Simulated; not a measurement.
# K4I4, r2SCAN: a self-consistent calculation at fixed positions

Program: an electronic-structure code (development build), plane waves with its own PAW datasets. The cell is strained, with displaced atoms. It was generated, and needn't be a real material.

## Input

Lengths are in Å, energies in eV and positions fractional. Keys for the starting density, mixing and convergence are left out.

```yaml
crystal:
  lattice:
    - [10.043197, 0.101446, 0.137163]
    - [0.056153, 5.916644, 0.028955]
    - [0.09179, 0.035005, 7.013797]
  atoms:
    - { symbol: K, position: [0.346959, 0.389102, 0.033314] }
    - { symbol: K, position: [0.841214, 0.069107, 0.051815] }
    - { symbol: K, position: [0.670961, 0.630766, 0.631753] }
    - { symbol: K, position: [0.126074, 0.926474, 0.542886] }
    - { symbol: I, position: [0.167467, 0.969217, 0.078503] }
    - { symbol: I, position: [0.6388, 0.631468, 0.061998] }
    - { symbol: I, position: [0.81727, 0.150899, 0.55089] }
    - { symbol: I, position: [0.340614, 0.449074, 0.617734] }
kpoints:
  mp_grid: { grid: [2, 3, 3], shift: [0.0, 0.0, 0.5] }
magnetization:
  spin_polarized: false
scf:
  occupations: { method: cold, width: 0.0737 }
  lower_state_search: "off"
hamiltonian:
  pseudopotentials: { kind: paw }
  xc: r2scan
basis:
  ecutwfc: 500
```

## Result

- Free energy: -36294.1807 eV per cell, -4536.7726 eV per atom (its zero depends on the PAW datasets)
- Energy extrapolated to zero smearing: -36294.1807 eV per cell
- Valence electrons: 104
- k-points at the start of the run: 10
- Spin: not polarised

Electrons near each atom are the smooth valence density's integral over a sphere (radii in Å: K 1.40, I 1.40). The spheres may overlap, only waves up to 11 Å⁻¹ are summed, and the values aren't ionic charges.

| Atom | Electrons |
|---|---|
| K 1 | 7.88 |
| K 2 | 7.82 |
| K 3 | 7.86 |
| K 4 | 7.81 |
| I 5 | 15.17 |
| I 6 | 15.17 |
| I 7 | 15.16 |
| I 8 | 15.17 |

Long-wave Fourier components of the smooth valence density, as its integral over the cell times exp(-iG·r), in electrons:

| h k l | d, Å | Re | Im |
|---|---|---|---|
| 1 0 0 | 10.039 | -2.94 | 0.96 |
| 0 0 1 | 7.012 | 4.03 | 5.76 |
| 0 1 0 | 5.916 | 1.65 | -2.13 |
| 1 0 1 | 5.822 | -5.35 | -8.74 |
| 1 0 -1 | 5.678 | -4.81 | 1.15 |
| 1 1 0 | 5.140 | 34.5 | -6.45 |
| 1 -1 0 | 5.054 | 39.0 | 7.47 |
| 2 0 0 | 5.020 | -33.9 | -2.59 |
| 0 1 1 | 4.543 | 8.31 | 0.42 |
| 0 1 -1 | 4.500 | -1.90 | 23.4 |
| 1 1 1 | 4.189 | -19.6 | -15.3 |
| 2 0 1 | 4.134 | -10.1 | -21.7 |
| 1 -1 1 | 4.110 | 5.14 | -11.8 |
| 1 1 -1 | 4.103 | 2.92 | -17.6 |

This state isn't known to be the ground state.
